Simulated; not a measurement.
# InF5, Hartree-Fock: a self-consistent calculation at fixed positions

Program: an electronic-structure code (development build), plane waves with its own PAW datasets. The cell is a known structure type with other elements put in, at an estimated volume. It was generated, and needn't be a real material.

## Input

Lengths are in Å, energies in eV and positions fractional. Keys for the starting density, mixing and convergence are left out.

```yaml
crystal:
  lattice:
    - [0.0, 0.0, 4.169305]
    - [3.178725, -3.178725, 2.084652]
    - [3.178725, 3.178725, -2.084652]
  atoms:
    - { symbol: In, position: [0.0, 0.0, 0.0] }
    - { symbol: F, position: [0.5, 0.0, 0.0] }
    - { symbol: F, position: [0.095, 0.1909, 0.3809] }
    - { symbol: F, position: [0.2859, 0.6191, 0.1909] }
    - { symbol: F, position: [0.905, 0.8091, 0.6191] }
    - { symbol: F, position: [0.7141, 0.3809, 0.8091] }
kpoints:
  mp_grid: { grid: [3, 3, 3], shift: [0, 0, 0] }
magnetization:
  spin_polarized: false
scf:
  occupations: { method: gaussian, width: 0.0269 }
hamiltonian:
  pseudopotentials: { kind: paw }
  xc: hf
total_charge: -1
basis:
  ecutwfc: 420
```

## Result

The hybrid ran on the mesh above. Its free energy and density were then corrected to a 5×4×4 mesh, by adding the change that a PBE run showed between the two meshes.

- Free energy: -9526.5511 eV per cell, -1587.7585 eV per atom (its zero depends on the PAW datasets)
- Valence electrons: 49
- k-points at the start of the run: 6
- Spin: not polarised

Electrons near each atom are the smooth valence density's integral over a sphere (radii in Å: In 1.40, F 0.96). The spheres may overlap, only waves up to 11 Å⁻¹ are summed, and the values aren't ionic charges.

| Atom | Electrons |
|---|---|
| In 1 | 12.31 |
| F 2 | 6.91 |
| F 3 | 6.78 |
| F 4 | 6.78 |
| F 5 | 6.78 |
| F 6 | 6.78 |

Long-wave Fourier components of the smooth valence density, as its integral over the cell times exp(-iG·r), in electrons:

| h k l | d, Å | Re | Im |
|---|---|---|---|
| 0 1 0 | 4.495 | 11.2 | 0.00 |
| 0 0 1 | 4.495 | 11.2 | 0.00 |
| 1 0 0 | 3.486 | 9.44 | 0.00 |
| 1 1 0 | 3.486 | 9.44 | 0.00 |
| 1 1 -1 | 3.486 | 9.44 | 0.00 |
| 1 0 -1 | 3.486 | 9.44 | 0.00 |
| 0 1 -1 | 3.179 | 7.43 | 0.00 |
| 0 1 1 | 3.179 | 7.43 | 0.00 |
| 1 0 1 | 2.349 | -17.3 | 0.00 |
| 1 0 -2 | 2.349 | 4.15 | 0.00 |
| 1 1 1 | 2.349 | 4.15 | 0.00 |
| 1 1 -2 | 2.349 | -17.3 | 0.00 |
| 1 2 0 | 2.349 | -17.3 | 0.00 |
| 1 2 -1 | 2.349 | 4.15 | 0.00 |

This state isn't known to be the ground state.
